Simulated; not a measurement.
# Li2GeTeO6, PBE: a self-consistent calculation at fixed positions

Program: an electronic-structure code (development build), plane waves with its own PAW datasets. The cell is strained, with displaced atoms. It was generated, and needn't be a real material.

## Input

Lengths are in Å, energies in eV and positions fractional. Keys for the starting density, mixing and convergence are left out.

```yaml
crystal:
  lattice:
    - [2.545247, 4.284356, -0.051942]
    - [-2.591376, 4.310989, -0.084916]
    - [0.046913, -2.940688, 4.808786]
  atoms:
    - { symbol: Li, position: [0.302308, 0.303709, 0.907161] }
    - { symbol: Li, position: [0.030595, 0.040427, 0.090686] }
    - { symbol: Ge, position: [0.496675, 0.507797, 0.512363] }
    - { symbol: Te, position: [0.818078, 0.823489, 0.472055] }
    - { symbol: O, position: [0.872184, 0.612968, 0.72869] }
    - { symbol: O, position: [0.241546, 0.870601, 0.729848] }
    - { symbol: O, position: [0.620465, 0.240794, 0.727323] }
    - { symbol: O, position: [0.092679, 0.458985, 0.273475] }
    - { symbol: O, position: [0.716798, 0.112973, 0.283157] }
    - { symbol: O, position: [0.453184, 0.723687, 0.280121] }
kpoints:
  mp_grid: { grid: [4, 4, 4], shift: [0.0, 0.0, 0.5] }
magnetization:
  spin_polarized: false
scf:
  occupations: { method: fermi_dirac }
  lower_state_search: "off"
hamiltonian:
  pseudopotentials: { kind: paw }
  xc: pbe
basis:
  ecutwfc: 420
```

## Result

- Free energy: -15089.3586 eV per cell, -1508.9359 eV per atom (its zero depends on the PAW datasets)
- Energy extrapolated to zero smearing: -15089.3586 eV per cell
- Valence electrons: 72
- k-points at the start of the run: 32
- Spin: not polarised

Electrons near each atom are the smooth valence density's integral over a sphere (radii in Å: Li 1.40, Ge 1.40, Te 1.40, O 0.95). The spheres may overlap, only waves up to 11 Å⁻¹ are summed, and the values aren't ionic charges.

| Atom | Electrons |
|---|---|
| Li 1 | 3.00 |
| Li 2 | 3.08 |
| Ge 3 | 14.42 |
| Te 4 | 15.32 |
| O 5 | 5.74 |
| O 6 | 5.75 |
| O 7 | 5.74 |
| O 8 | 5.81 |
| O 9 | 5.77 |
| O 10 | 5.85 |

Long-wave Fourier components of the smooth valence density, as its integral over the cell times exp(-iG·r), in electrons:

| h k l | d, Å | Re | Im |
|---|---|---|---|
| 0 0 1 | 4.761 | -24.7 | -0.96 |
| 0 1 0 | 4.197 | -6.51 | 10.5 |
| 1 0 0 | 4.189 | -6.42 | 10.5 |
| 1 1 -1 | 4.150 | -5.89 | -10.8 |
| 0 1 -1 | 3.811 | 6.12 | -11.0 |
| 1 0 -1 | 3.748 | 6.58 | -10.6 |
| 1 1 0 | 3.631 | 5.91 | 9.81 |
| 1 1 -2 | 2.790 | 7.02 | 11.0 |
| 1 0 1 | 2.763 | 7.94 | -10.8 |
| 0 1 1 | 2.743 | 7.04 | -10.9 |
| 1 -1 0 | 2.568 | 7.68 | 0.78 |
| 1 2 -1 | 2.512 | 8.86 | 0.48 |
| 2 1 -1 | 2.490 | 8.84 | 0.61 |
| 0 1 -2 | 2.431 | -2.17 | 3.90 |

This state isn't known to be the ground state.
